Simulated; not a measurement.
# Mg4S2O8, a composed functional: a self-consistent calculation at fixed positions

Program: an electronic-structure code (development build), plane waves with its own PAW datasets. The cell is a known structure type with other elements put in, at an estimated volume. It was generated, and needn't be a real material.

## Input

Lengths are in Å, energies in eV and positions fractional. Keys for the starting density, mixing and convergence are left out.

```yaml
crystal:
  lattice:
    - [2.749983, 4.080987, 0.0]
    - [2.749983, -4.080987, 0.0]
    - [0.0, 0.0, -6.203771]
  atoms:
    - { symbol: Mg, position: [0.5, 0.5, 0.0] }
    - { symbol: Mg, position: [0.5, 0.5, 0.5] }
    - { symbol: Mg, position: [0.195, 0.805, 0.75] }
    - { symbol: Mg, position: [0.805, 0.195, 0.25] }
    - { symbol: S, position: [0.857, 0.143, 0.75] }
    - { symbol: S, position: [0.143, 0.857, 0.25] }
    - { symbol: O, position: [0.246, 0.754, 0.4425] }
    - { symbol: O, position: [0.754, 0.246, 0.9425] }
    - { symbol: O, position: [0.754, 0.246, 0.5575] }
    - { symbol: O, position: [0.246, 0.754, 0.0575] }
    - { symbol: O, position: [0.7354, 0.8134, 0.75] }
    - { symbol: O, position: [0.2646, 0.1866, 0.25] }
    - { symbol: O, position: [0.8134, 0.7354, 0.25] }
    - { symbol: O, position: [0.1866, 0.2646, 0.75] }
kpoints:
  mp_grid: { grid: [4, 4, 3], shift: [0.0, 0.0, 0.5] }
magnetization:
  spin_polarized: false
scf:
  occupations: { method: gaussian, width: 0.0323 }
  lower_state_search: "off"
hamiltonian:
  pseudopotentials: { kind: paw }
  xc:
    exchange: { pbe: { weight: 1.0, kappa: 0.716, mu: 0.1648 } }
    correlation: { pbe: { weight: 1.0, beta: 0.068 } }
basis:
  ecutwfc: 420
```

## Result

- Free energy: -13937.7786 eV per cell, -995.5556 eV per atom (its zero depends on the PAW datasets)
- Energy extrapolated to zero smearing: -13937.7763 eV per cell
- Valence electrons: 100
- k-points at the start of the run: 14
- Spin: not polarised

Electrons near each atom are the smooth valence density's integral over a sphere (radii in Å: Mg 1.40, S 1.32, O 0.95). The spheres may overlap, only waves up to 11 Å⁻¹ are summed, and the values aren't ionic charges.

| Atom | Electrons |
|---|---|
| Mg 1 | 9.41 |
| Mg 2 | 9.41 |
| Mg 3 | 9.58 |
| Mg 4 | 9.58 |
| S 5 | 10.27 |
| S 6 | 10.27 |
| O 7 | 6.05 |
| O 8 | 6.05 |
| O 9 | 6.05 |
| O 10 | 6.05 |
| O 11 | 5.96 |
| O 12 | 5.96 |
| O 13 | 5.96 |
| O 14 | 5.96 |

Long-wave Fourier components of the smooth valence density, as its integral over the cell times exp(-iG·r), in electrons:

| h k l | d, Å | Re | Im |
|---|---|---|---|
| 0 1 0 | 4.561 | -2.53 | 0.00 |
| 1 0 0 | 4.561 | -2.53 | 0.00 |
| 1 -1 0 | 4.081 | -0.38 | 0.00 |
| 0 1 1 | 3.675 | -2.09 | 0.00 |
| 0 1 -1 | 3.675 | 2.09 | 0.00 |
| 1 0 1 | 3.675 | 2.09 | 0.00 |
| 1 0 -1 | 3.675 | -2.09 | 0.00 |
| 1 -1 1 | 3.409 | -5.31 | 0.00 |
| 1 -1 -1 | 3.409 | 5.31 | 0.00 |
| 0 0 2 | 3.102 | -9.47 | 0.00 |
| 1 1 0 | 2.750 | 32.1 | 0.00 |
| 0 1 2 | 2.565 | -21.8 | 0.00 |
| 0 1 -2 | 2.565 | -21.8 | 0.00 |
| 1 0 2 | 2.565 | -21.8 | 0.00 |

This state isn't known to be the ground state.
